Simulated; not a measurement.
# K2SnCl6, PBEsol: a self-consistent calculation at fixed positions

Program: an electronic-structure code (development build), plane waves with its own PAW datasets. The cell is a slab in vacuum. It was generated, and needn't be a real material.

## Input

Lengths are in Å, energies in eV and positions fractional. Keys for the starting density, mixing and convergence are left out.

```yaml
crystal:
  lattice:
    - [7.158816, 0.0, 0.0]
    - [-3.74312, -6.09737, 0.0]
    - [0.0, 0.0, 17.14652549]
  atoms:
    - { symbol: K, position: [0.505295, 0.524805, 0.58535942] }
    - { symbol: K, position: [0.825545, 0.163917, 0.41044537] }
    - { symbol: Sn, position: [0.140871, 0.833888, 0.49743559] }
    - { symbol: Cl, position: [0.320787, 0.161579, 0.41197629] }
    - { symbol: Cl, position: [0.498597, 0.016426, 0.58234175] }
    - { symbol: Cl, position: [0.011557, 0.544707, 0.58955463] }
    - { symbol: Cl, position: [0.849391, 0.679027, 0.41142416] }
    - { symbol: Cl, position: [0.017111, 0.033974, 0.58874249] }
    - { symbol: Cl, position: [0.32162, 0.667578, 0.417335] }
kpoints:
  mp_grid: { grid: [3, 3, 1], shift: [0.5, 0.0, 0.0] }
magnetization:
  spin_polarized: false
scf:
  occupations: { method: fermi_dirac }
hamiltonian:
  pseudopotentials: { kind: paw }
  xc: pbesol
basis:
  ecutwfc: 420
efield:
  axis: 3
  dipole_correction: true
```

## Result

- Free energy: -15358.9533 eV per cell, -1706.5504 eV per atom (its zero depends on the PAW datasets)
- Energy extrapolated to zero smearing: -15358.9533 eV per cell
- Valence electrons: 74
- k-points at the start of the run: 5
- Spin: not polarised

Electrons near each atom are the smooth valence density's integral over a sphere (radii in Å: K 1.40, Sn 1.40, Cl 1.28). The spheres may overlap, only waves up to 11 Å⁻¹ are summed, and the values aren't ionic charges.

| Atom | Electrons |
|---|---|
| K 1 | 7.77 |
| K 2 | 7.77 |
| Sn 3 | 12.26 |
| Cl 4 | 6.18 |
| Cl 5 | 6.15 |
| Cl 6 | 6.21 |
| Cl 7 | 6.24 |
| Cl 8 | 6.16 |
| Cl 9 | 6.17 |

Long-wave Fourier components of the smooth valence density, as its integral over the cell times exp(-iG·r), in electrons:

| h k l | d, Å | Re | Im |
|---|---|---|---|
| 0 0 1 | 17.146 | -63.9 | -0.34 |
| 0 0 2 | 8.573 | 38.2 | 0.52 |
| 1 -1 0 | 6.246 | -3.94 | -10.6 |
| 1 0 0 | 6.101 | 7.62 | -9.52 |
| 0 1 0 | 6.097 | 6.24 | 10.3 |
| 1 -1 1 | 5.868 | 4.32 | 11.7 |
| 1 -1 -1 | 5.868 | 3.54 | 8.93 |
| 1 0 1 | 5.748 | -6.38 | 7.89 |
| 1 0 -1 | 5.748 | -7.89 | 10.8 |
| 0 1 1 | 5.745 | -6.90 | -11.7 |
| 0 1 -1 | 5.745 | -5.13 | -8.57 |
| 0 0 3 | 5.715 | -8.25 | -0.49 |
| 1 -1 2 | 5.048 | -4.61 | -12.1 |
| 1 -1 -2 | 5.048 | -3.20 | -7.27 |

This state isn't known to be the ground state.
